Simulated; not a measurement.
# K2Ag6Se4, r2SCAN: a self-consistent calculation at fixed positions

Program: an electronic-structure code (development build), plane waves with its own PAW datasets. The cell is a slab in vacuum. It was generated, and needn't be a real material.

## Input

Lengths are in Å, energies in eV and positions fractional. Keys for the starting density, mixing and convergence are left out.

```yaml
crystal:
  lattice:
    - [4.300098, 0.0, 0.0]
    - [-0.376915, -8.910879, 0.0]
    - [0.0, 0.0, 24.15878443]
  atoms:
    - { symbol: K, position: [0.043819, 0.017386, 0.40512468] }
    - { symbol: K, position: [0.49992, 0.294355, 0.55493964] }
    - { symbol: Ag, position: [0.537369, 0.401198, 0.36756453] }
    - { symbol: Ag, position: [0.025372, 0.885775, 0.57502133] }
    - { symbol: Se, position: [0.002828, 0.120431, 0.64816111] }
    - { symbol: Se, position: [0.978269, 0.553952, 0.63190519] }
    - { symbol: Ag, position: [0.004071, 0.624101, 0.35183889] }
    - { symbol: Ag, position: [0.462974, 0.695715, 0.59851084] }
    - { symbol: Se, position: [0.088878, 0.421021, 0.44050412] }
    - { symbol: Se, position: [0.491629, 0.893645, 0.51265516] }
    - { symbol: Ag, position: [0.537611, 0.664737, 0.44115741] }
    - { symbol: Ag, position: [0.961463, 0.632587, 0.50638126] }
kpoints:
  mp_grid: { grid: [4, 2, 1], shift: [0.5, 0.0, 0.0] }
magnetization:
  spin_polarized: false
scf:
  occupations: { method: fermi_dirac }
  lower_state_search: "off"
hamiltonian:
  pseudopotentials: { kind: paw }
  xc: r2scan
efield:
  axis: 3
  dipole_correction: true
  amplitude: 0.206
basis:
  ecutwfc: 500
```

## Result

- Free energy: -70620.1011 eV per cell, -5885.0084 eV per atom (its zero depends on the PAW datasets)
- Energy extrapolated to zero smearing: -70619.9509 eV per cell
- Valence electrons: 196
- k-points at the start of the run: 4
- Spin: not polarised

Electrons near each atom are the smooth valence density's integral over a sphere (radii in Å: K 1.40, Ag 1.40, Se 1.40). The spheres may overlap, only waves up to 11 Å⁻¹ are summed, and the values aren't ionic charges.

| Atom | Electrons |
|---|---|
| K 1 | 7.79 |
| K 2 | 7.80 |
| Ag 3 | 17.95 |
| Ag 4 | 18.09 |
| Se 5 | 14.67 |
| Se 6 | 14.84 |
| Ag 7 | 17.91 |
| Ag 8 | 18.07 |
| Se 9 | 15.04 |
| Se 10 | 15.05 |
| Ag 11 | 18.09 |
| Ag 12 | 18.11 |

Long-wave Fourier components of the smooth valence density, as its integral over the cell times exp(-iG·r), in electrons:

| h k l | d, Å | Re | Im |
|---|---|---|---|
| 0 0 1 | 24.159 | -159 | 2.35 |
| 0 0 2 | 12.079 | 72.5 | -5.21 |
| 0 1 0 | 8.911 | -40.3 | 48.0 |
| 0 1 1 | 8.360 | 25.9 | -18.6 |
| 0 1 -1 | 8.360 | 34.1 | -69.6 |
| 0 0 3 | 8.053 | 10.1 | 7.44 |
| 0 1 2 | 7.171 | 5.12 | -1.27 |
| 0 1 -2 | 7.171 | -17.7 | 68.9 |
| 0 0 4 | 6.040 | -46.5 | -6.84 |
| 0 1 3 | 5.975 | -33.7 | 5.97 |
| 0 1 -3 | 5.975 | 4.34 | -46.8 |
| 0 1 4 | 5.000 | 39.8 | -3.59 |
| 0 1 -4 | 5.000 | 0.38 | 19.3 |
| 0 0 5 | 4.832 | 32.7 | 2.35 |

This state isn't known to be the ground state.
